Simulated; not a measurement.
# Co2F4, a composed functional: a self-consistent calculation at fixed positions

Program: an electronic-structure code (development build), plane waves with its own PAW datasets. The cell is a known structure type with other elements put in, at an estimated volume. It was generated, and needn't be a real material.

## Input

Lengths are in Å, energies in eV and positions fractional. Keys for the starting density, mixing and convergence are left out.

```yaml
crystal:
  lattice:
    - [4.461275, 0.0, 0.0]
    - [0.0, 4.461275, 0.0]
    - [0.0, 0.0, 2.943959]
  atoms:
    - { symbol: Co, position: [0.0, 0.0, 0.0], spin: 3.0 }
    - { symbol: Co, position: [0.5, 0.5, 0.5], spin: -3.0 }
    - { symbol: F, position: [0.303, 0.303, 0.0], spin: 0.0 }
    - { symbol: F, position: [0.197, 0.803, 0.5], spin: 0.0 }
    - { symbol: F, position: [0.697, 0.697, 0.0], spin: 0.0 }
    - { symbol: F, position: [0.803, 0.197, 0.5], spin: 0.0 }
kpoints:
  mp_grid: { grid: [4, 4, 6], shift: [0, 0, 0] }
magnetization:
  spin_polarized: true
scf:
  occupations: { method: fermi_dirac }
hamiltonian:
  pseudopotentials: { kind: paw }
  xc: { exchange: pbe, correlation: pbe, exx: { coeff: 0.377 } }
basis:
  ecutwfc: 420
```

## Result

- Free energy: -13484.9224 eV per cell, -2247.4871 eV per atom (its zero depends on the PAW datasets)
- Energy extrapolated to zero smearing: -13484.9224 eV per cell
- Valence electrons: 62
- k-points at the start of the run: 28
- Spin: collinear
- Total spin moment of the cell: about 0.0 μB

Electrons near each atom are the smooth valence density's integral over a sphere (radii in Å: Co 1.39, F 0.96). The spheres may overlap, only waves up to 11 Å⁻¹ are summed, and the values aren't ionic charges. The spin moments are the program's own, from other spheres that don't overlap.

| Atom | Electrons | Spin moment, μB |
|---|---|---|
| Co 1 | 17.23 | 2.61 |
| Co 2 | 17.23 | -2.61 |
| F 3 | 6.88 | -0.03 |
| F 4 | 6.88 | 0.03 |
| F 5 | 6.88 | -0.03 |
| F 6 | 6.88 | 0.03 |

Long-wave Fourier components of the smooth valence density, as its integral over the cell times exp(-iG·r), in electrons:

| h k l | d, Å | Re | Im |
|---|---|---|---|
| 1 1 0 | 3.155 | 27.9 | 0.00 |
| 1 -1 0 | 3.155 | 27.9 | 0.00 |
| 0 1 1 | 2.457 | 16.0 | 0.00 |
| 0 1 -1 | 2.457 | 16.0 | 0.00 |
| 1 0 1 | 2.457 | 16.0 | 0.00 |
| 1 0 -1 | 2.457 | 16.0 | 0.00 |
| 0 2 0 | 2.231 | 6.94 | 0.00 |
| 2 0 0 | 2.231 | 6.94 | 0.00 |
| 1 1 1 | 2.152 | -15.5 | 0.00 |
| 1 1 -1 | 2.152 | -15.5 | 0.00 |
| 1 -1 1 | 2.152 | 15.5 | 0.00 |
| 1 -1 -1 | 2.152 | 15.5 | 0.00 |
| 1 2 0 | 1.995 | 9.41 | 0.00 |
| 1 -2 0 | 1.995 | -9.41 | 0.00 |

This state isn't known to be the ground state.
